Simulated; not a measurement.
# Sn4Sr8, RPBE: a self-consistent calculation at fixed positions

Program: an electronic-structure code (development build), plane waves with its own PAW datasets. The cell matches entry 1528200 of the Crystallography Open Database, at 1.020 times its volume per atom.

## Input

Lengths are in Å, energies in eV and positions fractional. Keys for the starting density, mixing and convergence are left out.

```yaml
crystal:
  lattice:
    - [8.45856032, 0.0, 0.0]
    - [0.0, 5.41420345, 0.0]
    - [0.0, 0.0, 10.14584277]
  atoms:
    - { symbol: Sn, position: [0.2512, 0.25, 0.1068] }
    - { symbol: Sn, position: [0.2488, 0.75, 0.6068] }
    - { symbol: Sn, position: [0.7512, 0.25, 0.3932] }
    - { symbol: Sn, position: [0.7488, 0.75, 0.8932] }
    - { symbol: Sr, position: [0.6561, 0.25, 0.0723] }
    - { symbol: Sr, position: [0.8439, 0.75, 0.5723] }
    - { symbol: Sr, position: [0.1561, 0.25, 0.4277] }
    - { symbol: Sr, position: [0.3439, 0.75, 0.9277] }
    - { symbol: Sr, position: [0.5213, 0.25, 0.6808] }
    - { symbol: Sr, position: [0.9787, 0.75, 0.1808] }
    - { symbol: Sr, position: [0.0213, 0.25, 0.8192] }
    - { symbol: Sr, position: [0.4787, 0.75, 0.3192] }
kpoints:
  mp_grid: { grid: [2, 4, 2], shift: [0.5, 0.0, 0.0] }
magnetization:
  spin_polarized: false
scf:
  occupations: { method: fermi_dirac }
hamiltonian:
  pseudopotentials: { kind: paw }
  xc: rpbe
basis:
  ecutwfc: 420
```

## Result

- Free energy: -52546.4435 eV per cell, -4378.8703 eV per atom (its zero depends on the PAW datasets)
- Energy extrapolated to zero smearing: -52546.4302 eV per cell
- Valence electrons: 136
- k-points at the start of the run: 6
- Spin: not polarised

Electrons near each atom are the smooth valence density's integral over a sphere (radii in Å: Sn 1.40, Sr 1.40). The spheres may overlap, only waves up to 11 Å⁻¹ are summed, and the values aren't ionic charges.

| Atom | Electrons |
|---|---|
| Sn 1 | 12.28 |
| Sn 2 | 12.28 |
| Sn 3 | 12.28 |
| Sn 4 | 12.28 |
| Sr 5 | 8.04 |
| Sr 6 | 8.04 |
| Sr 7 | 8.04 |
| Sr 8 | 8.04 |
| Sr 9 | 7.97 |
| Sr 10 | 7.97 |
| Sr 11 | 7.97 |
| Sr 12 | 7.97 |

Long-wave Fourier components of the smooth valence density, as its integral over the cell times exp(-iG·r), in electrons:

| h k l | d, Å | Re | Im |
|---|---|---|---|
| 1 0 1 | 6.497 | -3.00 | 0.00 |
| 1 0 -1 | 6.497 | -3.00 | 0.00 |
| 0 0 2 | 5.073 | 9.66 | 0.00 |
| 0 1 1 | 4.777 | -15.0 | 0.00 |
| 0 1 -1 | 4.777 | 15.0 | 0.00 |
| 1 0 2 | 4.351 | -22.1 | 0.00 |
| 1 0 -2 | 4.351 | 22.1 | 0.00 |
| 2 0 0 | 4.229 | -27.4 | 0.00 |
| 1 1 1 | 4.159 | -15.4 | 0.00 |
| 1 1 -1 | 4.159 | -15.4 | 0.00 |
| 1 -1 1 | 4.159 | 15.4 | 0.00 |
| 1 -1 -1 | 4.159 | 15.4 | 0.00 |
| 2 0 1 | 3.904 | -3.60 | 0.00 |
| 2 0 -1 | 3.904 | 3.60 | 0.00 |

This state isn't known to be the ground state.
